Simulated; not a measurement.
# O4BrTl2Dy, PBE: a self-consistent calculation at fixed positions

Program: an electronic-structure code (development build), plane waves with its own PAW datasets. The cell is a known structure type with other elements put in, then strained and with its atoms displaced. It was generated, and needn't be a real material.

## Input

Lengths are in Å, energies in eV and positions fractional. Keys for the starting density, mixing and convergence are left out.

```yaml
crystal:
  lattice:
    - [3.939224, 0.00071, 0.04798]
    - [0.00071, 3.881287, -0.012843]
    - [0.110672, -0.029624, 8.721026]
  atoms:
    - { symbol: O, position: [0.555431, 0.975273, 0.81469] }
    - { symbol: O, position: [0.98335, 0.47441, 0.845718] }
    - { symbol: O, position: [0.456054, 0.020025, 0.161207] }
    - { symbol: O, position: [0.993804, 0.52043, 0.163139] }
    - { symbol: Br, position: [0.043976, 0.007508, 0.520102] }
    - { symbol: Tl, position: [0.53611, 0.470149, 0.731329] }
    - { symbol: Tl, position: [0.551233, 0.539709, 0.27042] }
    - { symbol: Dy, position: [0.968958, 0.010594, 0.004838] }
kpoints:
  mp_grid: { grid: [5, 5, 2], shift: [0.5, 0.0, 0.5] }
magnetization:
  spin_polarized: false
scf:
  occupations: { method: fermi_dirac }
  lower_state_search: "off"
hamiltonian:
  pseudopotentials: { kind: paw }
  xc: pbe
basis:
  ecutwfc: 420
```

## Result

- Free energy: -38541.6540 eV per cell, -4817.7068 eV per atom (its zero depends on the PAW datasets)
- Energy extrapolated to zero smearing: -38541.3234 eV per cell
- Valence electrons: 77
- k-points at the start of the run: 25
- Spin: not polarised

Electrons near each atom are the smooth valence density's integral over a sphere (radii in Å: O 0.95, Br 1.40, Tl 1.40, Dy 1.40). The spheres may overlap, only waves up to 11 Å⁻¹ are summed, and the values aren't ionic charges.

| Atom | Electrons |
|---|---|
| O 1 | 5.66 |
| O 2 | 5.66 |
| O 3 | 5.63 |
| O 4 | 5.68 |
| Br 5 | 6.00 |
| Tl 6 | 11.47 |
| Tl 7 | 11.44 |
| Dy 8 | 17.88 |

Long-wave Fourier components of the smooth valence density, as its integral over the cell times exp(-iG·r), in electrons:

| h k l | d, Å | Re | Im |
|---|---|---|---|
| 0 0 1 | 8.719 | 21.1 | 0.48 |
| 0 0 2 | 4.359 | -8.39 | -2.56 |
| 1 0 0 | 3.938 | 2.56 | 7.44 |
| 0 1 0 | 3.881 | 2.20 | -0.68 |
| 1 0 1 | 3.623 | 11.2 | 3.07 |
| 1 0 -1 | 3.556 | 15.2 | 4.11 |
| 0 1 -1 | 3.555 | 8.08 | -1.37 |
| 0 1 1 | 3.537 | 14.8 | -0.58 |
| 1 0 2 | 2.959 | 25.9 | -3.06 |
| 0 1 -2 | 2.909 | 26.8 | 0.95 |
| 0 0 3 | 2.906 | -2.60 | -1.47 |
| 0 1 2 | 2.889 | 25.4 | -4.02 |
| 1 0 -2 | 2.887 | 30.6 | -2.01 |
| 1 1 0 | 2.765 | 8.83 | -3.42 |

This state isn't known to be the ground state.
